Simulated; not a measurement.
# DyBi6C3H3, PBE: a self-consistent calculation at fixed positions

Program: an electronic-structure code (development build), plane waves with its own PAW datasets. The cell is a known structure type with other elements put in, at an estimated volume. It was generated, and needn't be a real material.

## Input

Lengths are in Å, energies in eV and positions fractional. Keys for the starting density, mixing and convergence are left out.

```yaml
crystal:
  lattice:
    - [6.851701, 3.95583, 1.752541]
    - [-6.851701, 3.95583, 1.752541]
    - [0.0, -7.911659, 1.752541]
  atoms:
    - { symbol: Dy, position: [0.7992, 0.7993, 0.7992] }
    - { symbol: Bi, position: [0.21141, 0.21139, 0.4659] }
    - { symbol: Bi, position: [0.4659, 0.21141, 0.21139] }
    - { symbol: Bi, position: [0.21139, 0.4659, 0.21141] }
    - { symbol: Bi, position: [0.9155, 0.5133, 0.9155] }
    - { symbol: Bi, position: [0.9155, 0.9155, 0.5133] }
    - { symbol: Bi, position: [0.5133, 0.9155, 0.9155] }
    - { symbol: C, position: [0.18558, 0.64424, 0.18558] }
    - { symbol: C, position: [0.18558, 0.18558, 0.64424] }
    - { symbol: C, position: [0.64424, 0.18558, 0.18558] }
    - { symbol: H, position: [0.414154, 0.931407, 0.414154] }
    - { symbol: H, position: [0.414154, 0.414154, 0.931407] }
    - { symbol: H, position: [0.931407, 0.414154, 0.414154] }
kpoints:
  mp_grid: { grid: [4, 4, 4], shift: [0.5, 0.5, 0.5] }
magnetization:
  spin_polarized: false
scf:
  occupations: { method: fermi_dirac, width: 0.0136 }
  lower_state_search: "off"
hamiltonian:
  pseudopotentials: { kind: paw }
  xc: pbe
basis:
  ecutwfc: 420
```

## Result

- Free energy: -85739.9516 eV per cell, -6595.3809 eV per atom (its zero depends on the PAW datasets)
- Energy extrapolated to zero smearing: -85739.9327 eV per cell
- Valence electrons: 125
- k-points at the start of the run: 32
- Spin: not polarised

Electrons near each atom are the smooth valence density's integral over a sphere (radii in Å: Dy 1.40, Bi 1.40, C 1.06, H 0.66). The spheres may overlap, only waves up to 11 Å⁻¹ are summed, and the values aren't ionic charges.

| Atom | Electrons |
|---|---|
| Dy 1 | 17.91 |
| Bi 2 | 13.72 |
| Bi 3 | 13.72 |
| Bi 4 | 13.72 |
| Bi 5 | 13.73 |
| Bi 6 | 13.73 |
| Bi 7 | 13.73 |
| C 8 | 5.35 |
| C 9 | 5.35 |
| C 10 | 5.35 |
| H 11 | 0.60 |
| H 12 | 0.60 |
| H 13 | 0.60 |

Long-wave Fourier components of the smooth valence density, as its integral over the cell times exp(-iG·r), in electrons:

| h k l | d, Å | Re | Im |
|---|---|---|---|
| 1 -1 0 | 6.852 | 17.8 | 0.01 |
| 0 1 -1 | 6.852 | 17.8 | -0.01 |
| 1 0 -1 | 6.852 | 17.8 | 0.00 |
| 1 0 0 | 4.807 | 7.42 | -0.45 |
| 0 1 0 | 4.807 | 7.43 | -0.45 |
| 0 0 1 | 4.807 | 7.42 | -0.45 |
| 1 -2 1 | 3.956 | -12.8 | -2.25 |
| 2 -1 -1 | 3.956 | -12.8 | 2.28 |
| 1 1 -2 | 3.956 | -12.8 | -2.28 |
| 1 -1 1 | 3.935 | -31.6 | 13.8 |
| 1 -1 -1 | 3.935 | -31.6 | -13.8 |
| 1 1 -1 | 3.935 | -31.6 | 13.8 |
| 2 -2 0 | 3.426 | 29.5 | 0.01 |
| 0 2 -2 | 3.426 | 29.5 | -0.02 |

This state isn't known to be the ground state.
